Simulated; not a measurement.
# As4La2Ni4, r2SCAN: a self-consistent calculation at fixed positions

Program: an electronic-structure code (development build), plane waves with its own PAW datasets. The cell is a slab in vacuum. It was generated, and needn't be a real material.

## Input

Lengths are in Å, energies in eV and positions fractional. Keys for the starting density, mixing and convergence are left out.

```yaml
crystal:
  lattice:
    - [3.880828, 0.0, 0.0]
    - [-0.06654, -4.263679, 0.0]
    - [0.0, 0.0, 19.612078]
  atoms:
    - { symbol: As, position: [0.262017, 0.771716, 0.348813] }
    - { symbol: As, position: [0.772818, 0.24238, 0.349809] }
    - { symbol: As, position: [0.254784, 0.248292, 0.030697] }
    - { symbol: As, position: [0.817424, 0.702836, 0.158332] }
    - { symbol: La, position: [0.259141, 0.304911, 0.203497] }
    - { symbol: La, position: [0.794152, 0.735594, 0.48609] }
    - { symbol: Ni, position: [0.246514, 0.662657, 0.085035] }
    - { symbol: Ni, position: [0.751048, 0.279524, 0.085758] }
    - { symbol: Ni, position: [0.260675, 0.250049, 0.399056] }
    - { symbol: Ni, position: [0.757988, 0.751563, 0.272019] }
kpoints:
  mp_grid: { grid: [5, 4, 1], shift: [0.0, 0.0, 0.0] }
magnetization:
  spin_polarized: false
scf:
  occupations: { method: gaussian, width: 0.2336 }
  lower_state_search: "off"
hamiltonian:
  pseudopotentials: { kind: paw }
  xc: r2scan
basis:
  ecutwfc: 500
```

## Result

- Free energy: -55370.7661 eV per cell, -5537.0766 eV per atom (its zero depends on the PAW datasets)
- Energy extrapolated to zero smearing: -55370.6639 eV per cell
- Valence electrons: 154
- k-points at the start of the run: 11
- Spin: not polarised

Electrons near each atom are the smooth valence density's integral over a sphere (radii in Å: As 1.40, La 1.40, Ni 1.38). The spheres may overlap, only waves up to 11 Å⁻¹ are summed, and the values aren't ionic charges.

| Atom | Electrons |
|---|---|
| As 1 | 14.33 |
| As 2 | 14.51 |
| As 3 | 14.53 |
| As 4 | 14.69 |
| La 5 | 8.41 |
| La 6 | 8.10 |
| Ni 7 | 18.15 |
| Ni 8 | 18.08 |
| Ni 9 | 18.30 |
| Ni 10 | 17.93 |

Long-wave Fourier components of the smooth valence density, as its integral over the cell times exp(-iG·r), in electrons:

| h k l | d, Å | Re | Im |
|---|---|---|---|
| 0 0 1 | 19.612 | 11.7 | -97.1 |
| 0 0 2 | 9.806 | 4.91 | -4.12 |
| 0 0 3 | 6.537 | 20.0 | -48.7 |
| 0 0 4 | 4.903 | -27.0 | -31.5 |
| 0 1 0 | 4.264 | -14.8 | -2.59 |
| 0 1 1 | 4.166 | -5.23 | 4.42 |
| 0 1 -1 | 4.166 | -19.9 | -13.0 |
| 0 0 5 | 3.922 | -12.0 | -2.93 |
| 0 1 2 | 3.910 | 7.10 | -9.79 |
| 0 1 -2 | 3.910 | -13.6 | -40.9 |
| 1 0 0 | 3.880 | 6.58 | -1.59 |
| 1 0 1 | 3.807 | 8.99 | -6.96 |
| 1 0 -1 | 3.807 | -6.36 | 2.56 |
| 1 0 2 | 3.608 | 9.79 | -28.0 |

This state isn't known to be the ground state.
